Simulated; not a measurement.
# Ga9N8C, r2SCAN: a self-consistent calculation at fixed positions

Program: an electronic-structure code (development build), plane waves with its own PAW datasets. The cell is a slab in vacuum. It was generated, and needn't be a real material.

## Input

Lengths are in Å, energies in eV and positions fractional. Keys for the starting density, mixing and convergence are left out.

```yaml
crystal:
  lattice:
    - [9.85728341, 0.0, 0.0]
    - [-4.92864171, 8.53665785, 0.0]
    - [0.0, 0.0, 12.0]
  atoms:
    - { symbol: Ga, position: [0.0, 0.0, 0.5] }
    - { symbol: Ga, position: [0.0, 0.333333333, 0.5] }
    - { symbol: Ga, position: [0.0, 0.666666667, 0.5] }
    - { symbol: Ga, position: [0.333333333, 0.0, 0.5] }
    - { symbol: Ga, position: [0.333333333, 0.333333333, 0.5] }
    - { symbol: Ga, position: [0.333333333, 0.666666667, 0.5] }
    - { symbol: Ga, position: [0.666666667, 0.0, 0.5] }
    - { symbol: Ga, position: [0.666666667, 0.333333333, 0.5] }
    - { symbol: Ga, position: [0.666666667, 0.666666667, 0.5] }
    - { symbol: "N", position: [0.111111111, 0.222222222, 0.5] }
    - { symbol: "N", position: [0.111111111, 0.555555556, 0.5] }
    - { symbol: "N", position: [0.111111111, 0.888888889, 0.5] }
    - { symbol: "N", position: [0.444444444, 0.222222222, 0.5] }
    - { symbol: "N", position: [0.444444444, 0.555555556, 0.5] }
    - { symbol: "N", position: [0.444444444, 0.888888889, 0.5] }
    - { symbol: "N", position: [0.777777778, 0.222222222, 0.5] }
    - { symbol: "N", position: [0.777777778, 0.555555556, 0.5] }
    - { symbol: C, position: [0.777777778, 0.888888889, 0.5], spin: 1.0 }
kpoints:
  mp_grid: { grid: [2, 2, 1], shift: [0.0, 0.0, 0.0] }
magnetization:
  spin_polarized: true
scf:
  occupations: { method: fermi_dirac }
hamiltonian:
  pseudopotentials: { kind: paw }
  xc: r2scan
basis:
  ecutwfc: 500
```

## Result

- Free energy: -37442.2519 eV per cell, -2080.1251 eV per atom (its zero depends on the PAW datasets)
- Energy extrapolated to zero smearing: -37442.2503 eV per cell
- Valence electrons: 161
- k-points at the start of the run: 2
- Spin: collinear
- Total spin moment of the cell: about 1.0 μB

Electrons near each atom are the smooth valence density's integral over a sphere (radii in Å: Ga 1.40, N 1.02, C 1.06). The spheres may overlap, only waves up to 11 Å⁻¹ are summed, and the values aren't ionic charges. The spin moments are the program's own, from other spheres that don't overlap.

| Atom | Electrons | Spin moment, μB |
|---|---|---|
| Ga 1 | 12.71 | 0.00 |
| Ga 2 | 12.65 | 0.00 |
| Ga 3 | 12.65 | 0.00 |
| Ga 4 | 12.66 | 0.00 |
| Ga 5 | 12.66 | 0.00 |
| Ga 6 | 12.65 | 0.00 |
| Ga 7 | 12.71 | 0.00 |
| Ga 8 | 12.66 | 0.00 |
| Ga 9 | 12.71 | 0.00 |
| N 10 | 4.93 | 0.02 |
| N 11 | 4.93 | 0.01 |
| N 12 | 4.93 | 0.02 |
| N 13 | 4.93 | 0.01 |
| N 14 | 4.93 | 0.02 |
| N 15 | 4.93 | 0.02 |
| N 16 | 4.93 | 0.02 |
| N 17 | 4.93 | 0.02 |
| C 18 | 3.84 | 0.41 |

Long-wave Fourier components of the smooth valence density, as its integral over the cell times exp(-iG·r), in electrons:

| h k l | d, Å | Re | Im |
|---|---|---|---|
| 0 0 1 | 12.000 | -157 | 0.00 |
| 1 0 0 | 8.537 | -0.19 | -1.05 |
| 1 -1 0 | 8.537 | -0.81 | -0.69 |
| 0 1 0 | 8.537 | -0.81 | -0.69 |
| 1 0 1 | 6.956 | 0.19 | 1.03 |
| 1 0 -1 | 6.956 | 0.19 | 1.03 |
| 1 -1 1 | 6.956 | 0.80 | 0.68 |
| 1 -1 -1 | 6.956 | 0.80 | 0.68 |
| 0 1 1 | 6.956 | 0.80 | 0.68 |
| 0 1 -1 | 6.956 | 0.80 | 0.68 |
| 0 0 2 | 6.000 | 145 | 0.00 |
| 1 -2 0 | 4.929 | -1.14 | 0.00 |
| 2 -1 0 | 4.929 | 0.57 | -0.99 |
| 1 1 0 | 4.929 | 0.57 | -0.99 |

This state isn't known to be the ground state.
